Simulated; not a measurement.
# KMgF3, a composed functional: a self-consistent calculation at fixed positions

Program: an electronic-structure code (development build), plane waves with its own PAW datasets. The cell is a known structure type with other elements put in, at an estimated volume, with no exact symmetry. It was generated, and needn't be a real material.

## Input

Lengths are in Å, energies in eV and positions fractional. Keys for the starting density, mixing and convergence are left out.

```yaml
crystal:
  lattice:
    - [3.98337773, 0.00014114, -0.00381687]
    - [0.00014114, 3.98399836, -0.00051753]
    - [-0.00381687, -0.00051753, 3.97581606]
  atoms:
    - { symbol: K, position: [0.503632, 0.453132, 0.530447] }
    - { symbol: Mg, position: [0.99498, 0.94457, 0.967113] }
    - { symbol: F, position: [0.458793, 0.995879, 0.017265] }
    - { symbol: F, position: [0.97523, 0.461898, 0.990063] }
    - { symbol: F, position: [0.981873, 0.988234, 0.5096] }
kpoints:
  mp_grid: { grid: [5, 5, 5], shift: [0.5, 0.0, 0.0] }
magnetization:
  spin_polarized: false
scf:
  occupations: { method: fermi_dirac, width: 0.0121 }
  lower_state_search: "off"
hamiltonian:
  pseudopotentials: { kind: paw }
  xc: { exchange: r2scan, correlation: pbe }
basis:
  ecutwfc: 500
```

## Result

- Free energy: -5907.1149 eV per cell, -1181.4230 eV per atom (its zero depends on the PAW datasets)
- Energy extrapolated to zero smearing: -5907.1149 eV per cell
- Valence electrons: 40
- k-points at the start of the run: 63
- Spin: not polarised

Electrons near each atom are the smooth valence density's integral over a sphere (radii in Å: K 1.40, Mg 1.40, F 0.96). The spheres may overlap, only waves up to 11 Å⁻¹ are summed, and the values aren't ionic charges.

| Atom | Electrons |
|---|---|
| K 1 | 7.88 |
| Mg 2 | 10.11 |
| F 3 | 6.81 |
| F 4 | 6.81 |
| F 5 | 6.82 |

Long-wave Fourier components of the smooth valence density, as its integral over the cell times exp(-iG·r), in electrons:

| h k l | d, Å | Re | Im |
|---|---|---|---|
| 0 1 0 | 3.984 | 7.80 | 0.00 |
| 1 0 0 | 3.983 | 7.93 | 0.45 |
| 0 0 1 | 3.976 | 7.74 | 2.90 |
| 1 1 0 | 2.817 | 6.15 | 1.24 |
| 1 -1 0 | 2.817 | 5.85 | -4.24 |
| 1 0 -1 | 2.817 | 6.52 | -2.82 |
| 0 1 -1 | 2.815 | 5.73 | 2.23 |
| 0 1 1 | 2.814 | 5.43 | 2.03 |
| 1 0 1 | 2.811 | 5.90 | 0.69 |
| 1 1 -1 | 2.300 | -10.3 | -5.04 |
| 1 -1 -1 | 2.300 | -11.9 | -4.06 |
| 1 -1 1 | 2.297 | -10.9 | 0.73 |
| 1 1 1 | 2.297 | -11.8 | -0.27 |
| 0 2 0 | 1.992 | 18.4 | 7.98 |

This state isn't known to be the ground state.
